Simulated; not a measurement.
# Sr2Fe2Cl6, PBE: a self-consistent calculation at fixed positions

Program: an electronic-structure code (development build), plane waves with its own PAW datasets. The cell is disordered. It was generated, and needn't be a real material.

## Input

Lengths are in Å, energies in eV and positions fractional. Keys for the starting density, mixing and convergence are left out.

```yaml
crystal:
  lattice:
    - [6.187897, 0.539441, -0.287107]
    - [-0.790486, 5.861559, -0.827331]
    - [-1.770565, -0.38715, 6.48492]
  atoms:
    - { symbol: Sr, position: [0.274044, 0.035806, 0.399452] }
    - { symbol: Sr, position: [0.77404, 0.302625, 0.084346] }
    - { symbol: Fe, position: [0.400691, 0.520044, 0.296656] }
    - { symbol: Fe, position: [0.746186, 0.844797, 0.297926] }
    - { symbol: Cl, position: [0.252752, 0.257948, 0.839068] }
    - { symbol: Cl, position: [0.561053, 0.7666, 0.729559] }
    - { symbol: Cl, position: [0.091402, 0.587529, 0.508978] }
    - { symbol: Cl, position: [0.706806, 0.374448, 0.622398] }
    - { symbol: Cl, position: [0.346458, 0.761487, 0.983947] }
    - { symbol: Cl, position: [0.890671, 0.007017, 0.716816] }
kpoints:
  mp_grid: { grid: [3, 3, 3], shift: [0.5, 0.0, 0.5] }
magnetization:
  spin_polarized: false
scf:
  occupations: { method: fermi_dirac }
  lower_state_search: "off"
hamiltonian:
  pseudopotentials: { kind: paw }
  xc: pbe
basis:
  ecutwfc: 420
```

## Result

- Free energy: -22526.5122 eV per cell, -2252.6512 eV per atom (its zero depends on the PAW datasets)
- Energy extrapolated to zero smearing: -22526.1836 eV per cell
- Valence electrons: 94
- k-points at the start of the run: 14
- Spin: not polarised

Electrons near each atom are the smooth valence density's integral over a sphere (radii in Å: Sr 1.40, Fe 1.40, Cl 1.28). The spheres may overlap, only waves up to 11 Å⁻¹ are summed, and the values aren't ionic charges.

| Atom | Electrons |
|---|---|
| Sr 1 | 7.99 |
| Sr 2 | 7.96 |
| Fe 3 | 15.07 |
| Fe 4 | 15.07 |
| Cl 5 | 6.19 |
| Cl 6 | 6.19 |
| Cl 7 | 6.15 |
| Cl 8 | 6.22 |
| Cl 9 | 6.14 |
| Cl 10 | 6.18 |

Long-wave Fourier components of the smooth valence density, as its integral over the cell times exp(-iG·r), in electrons:

| h k l | d, Å | Re | Im |
|---|---|---|---|
| 0 0 1 | 6.299 | -11.4 | -14.5 |
| 1 0 0 | 5.883 | -13.2 | 3.70 |
| 0 1 0 | 5.874 | -3.80 | 9.28 |
| 1 0 -1 | 5.217 | -2.94 | -8.58 |
| 0 1 -1 | 4.732 | -9.14 | -12.0 |
| 1 -1 0 | 4.367 | 13.1 | 15.9 |
| 1 1 -1 | 4.028 | -4.59 | -5.81 |
| 1 1 0 | 3.974 | 6.19 | 2.88 |
| 0 1 1 | 3.961 | 10.4 | -0.61 |
| 1 -1 -1 | 3.785 | -13.7 | 13.0 |
| 1 0 1 | 3.741 | 0.31 | 8.76 |
| 1 -1 1 | 3.421 | 0.09 | -7.59 |
| 1 0 -2 | 3.244 | -4.97 | -3.27 |
| 0 0 2 | 3.149 | -16.9 | 11.2 |

This state isn't known to be the ground state.
